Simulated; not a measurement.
# Te2Ca4N2, a composed functional: a self-consistent calculation at fixed positions

Program: an electronic-structure code (development build), plane waves with its own PAW datasets. The cell is a known structure type with other elements put in, then strained and with its atoms displaced. It was generated, and needn't be a real material.

## Input

Lengths are in Å, energies in eV and positions fractional. Keys for the starting density, mixing and convergence are left out.

```yaml
crystal:
  lattice:
    - [3.61313, 0.025637, -0.076569]
    - [1.733241, -10.127659, -0.146599]
    - [0.107721, -0.053278, -5.147661]
  atoms:
    - { symbol: Te, position: [0.996994, 0.925599, 0.769109] }
    - { symbol: Te, position: [0.982979, 0.081555, 0.276462] }
    - { symbol: Ca, position: [0.241527, 0.560116, 0.726533] }
    - { symbol: Ca, position: [0.702799, 0.46546, 0.258111] }
    - { symbol: "N", position: [0.822106, 0.397672, 0.699901] }
    - { symbol: "N", position: [0.202539, 0.59099, 0.219071] }
    - { symbol: Ca, position: [0.397766, 0.247096, 0.749448] }
    - { symbol: Ca, position: [0.696076, 0.775228, 0.26171] }
kpoints:
  mp_grid: { grid: [4, 1, 3], shift: [0, 0, 0] }
magnetization:
  spin_polarized: false
scf:
  occupations: { method: fermi_dirac, width: 0.0114 }
hamiltonian:
  pseudopotentials: { kind: paw }
  xc:
    exchange: pbe
    correlation: pbe
    exx: { coeff: 0.348, omega: 0.265 }
basis:
  ecutwfc: 420
```

## Result

The hybrid ran on the mesh above. Its free energy and density were then corrected to a 5×2×4 mesh, by adding the change that a PBE run showed between the two meshes.

- Free energy: -22016.5455 eV per cell, -2752.0682 eV per atom (its zero depends on the PAW datasets)
- Valence electrons: 82
- k-points at the start of the run: 7
- Spin: not polarised

Electrons near each atom are the smooth valence density's integral over a sphere (radii in Å: Te 1.40, Ca 1.40, N 1.02). The spheres may overlap, only waves up to 11 Å⁻¹ are summed, and the values aren't ionic charges.

| Atom | Electrons |
|---|---|
| Te 1 | 14.10 |
| Te 2 | 14.08 |
| Ca 3 | 8.54 |
| Ca 4 | 8.83 |
| N 5 | 4.75 |
| N 6 | 4.81 |
| Ca 7 | 8.48 |
| Ca 8 | 8.41 |

Long-wave Fourier components of the smooth valence density, as its integral over the cell times exp(-iG·r), in electrons:

| h k l | d, Å | Re | Im |
|---|---|---|---|
| 0 1 0 | 10.138 | 2.44 | 0.40 |
| 0 0 1 | 5.143 | -3.32 | -0.14 |
| 0 2 0 | 5.069 | 15.5 | -0.29 |
| 0 1 1 | 4.627 | 5.08 | 2.33 |
| 0 1 -1 | 4.548 | -2.61 | 2.20 |
| 0 2 1 | 3.650 | -17.0 | -0.40 |
| 0 2 -1 | 3.572 | 15.4 | 2.28 |
| 1 0 0 | 3.564 | 15.7 | 3.05 |
| 1 1 0 | 3.545 | 16.2 | 5.06 |
| 0 3 0 | 3.379 | -6.73 | 2.62 |
| 1 -1 0 | 3.205 | 17.0 | -0.35 |
| 1 2 0 | 3.165 | 2.72 | -1.97 |
| 1 1 1 | 2.983 | -17.3 | 2.87 |
| 1 0 1 | 2.983 | 13.4 | -1.73 |

This state isn't known to be the ground state.
